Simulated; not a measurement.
# Ce2MnC3, PBE: a self-consistent calculation at fixed positions

Program: an electronic-structure code (development build), plane waves with its own PAW datasets. The cell is a known structure type with other elements put in, then strained and with its atoms displaced. It was generated, and needn't be a real material.

## Input

Lengths are in Å, energies in eV and positions fractional. Keys for the starting density, mixing and convergence are left out.

```yaml
crystal:
  lattice:
    - [0.016215, 3.429496, -0.032368]
    - [3.690758, 0.017653, -0.017681]
    - [1.882861, 1.782118, -6.120447]
  atoms:
    - { symbol: Ce, position: [0.356443, 0.355911, 0.305804] }
    - { symbol: Ce, position: [0.640298, 0.642028, 0.706279] }
    - { symbol: Mn, position: [0.988479, 0.015117, 0.003571] }
    - { symbol: C, position: [0.989429, 0.491152, 0.008992] }
    - { symbol: C, position: [0.17059, 0.160229, 0.664885] }
    - { symbol: C, position: [0.845326, 0.827506, 0.33066] }
kpoints:
  mp_grid: { grid: [6, 5, 3], shift: [0.0, 0.5, 0.0] }
magnetization:
  spin_polarized: false
scf:
  occupations: { method: fermi_dirac }
  lower_state_search: "off"
hamiltonian:
  pseudopotentials: { kind: paw }
  xc: pbe
basis:
  ecutwfc: 420
```

## Result

- Free energy: -17802.2281 eV per cell, -2967.0380 eV per atom (its zero depends on the PAW datasets)
- Energy extrapolated to zero smearing: -17802.1347 eV per cell
- Valence electrons: 51
- k-points at the start of the run: 46
- Spin: not polarised

Electrons near each atom are the smooth valence density's integral over a sphere (radii in Å: Ce 1.40, Mn 1.40, C 1.06). The spheres may overlap, only waves up to 11 Å⁻¹ are summed, and the values aren't ionic charges.

| Atom | Electrons |
|---|---|
| Ce 1 | 9.73 |
| Ce 2 | 9.66 |
| Mn 3 | 15.67 |
| C 4 | 4.03 |
| C 5 | 3.84 |
| C 6 | 3.81 |

Long-wave Fourier components of the smooth valence density, as its integral over the cell times exp(-iG·r), in electrons:

| h k l | d, Å | Re | Im |
|---|---|---|---|
| 0 0 1 | 6.094 | 7.77 | -0.34 |
| 0 1 1 | 3.542 | 4.83 | -0.97 |
| 0 1 0 | 3.523 | 4.06 | -1.20 |
| 1 0 1 | 3.317 | 10.2 | 0.66 |
| 1 0 0 | 3.285 | 9.55 | 0.74 |
| 0 0 2 | 3.047 | 2.97 | -0.25 |
| 0 1 2 | 2.745 | 10.6 | -2.10 |
| 0 1 -1 | 2.719 | 10.3 | -0.75 |
| 1 0 2 | 2.645 | 14.3 | -0.19 |
| 1 0 -1 | 2.596 | 13.7 | 1.70 |
| 1 1 1 | 2.524 | 17.5 | -0.69 |
| 1 -1 0 | 2.500 | 17.1 | 1.18 |
| 1 1 2 | 2.349 | 3.05 | -0.56 |
| 1 -1 1 | 2.319 | 3.44 | 1.53 |

This state isn't known to be the ground state.
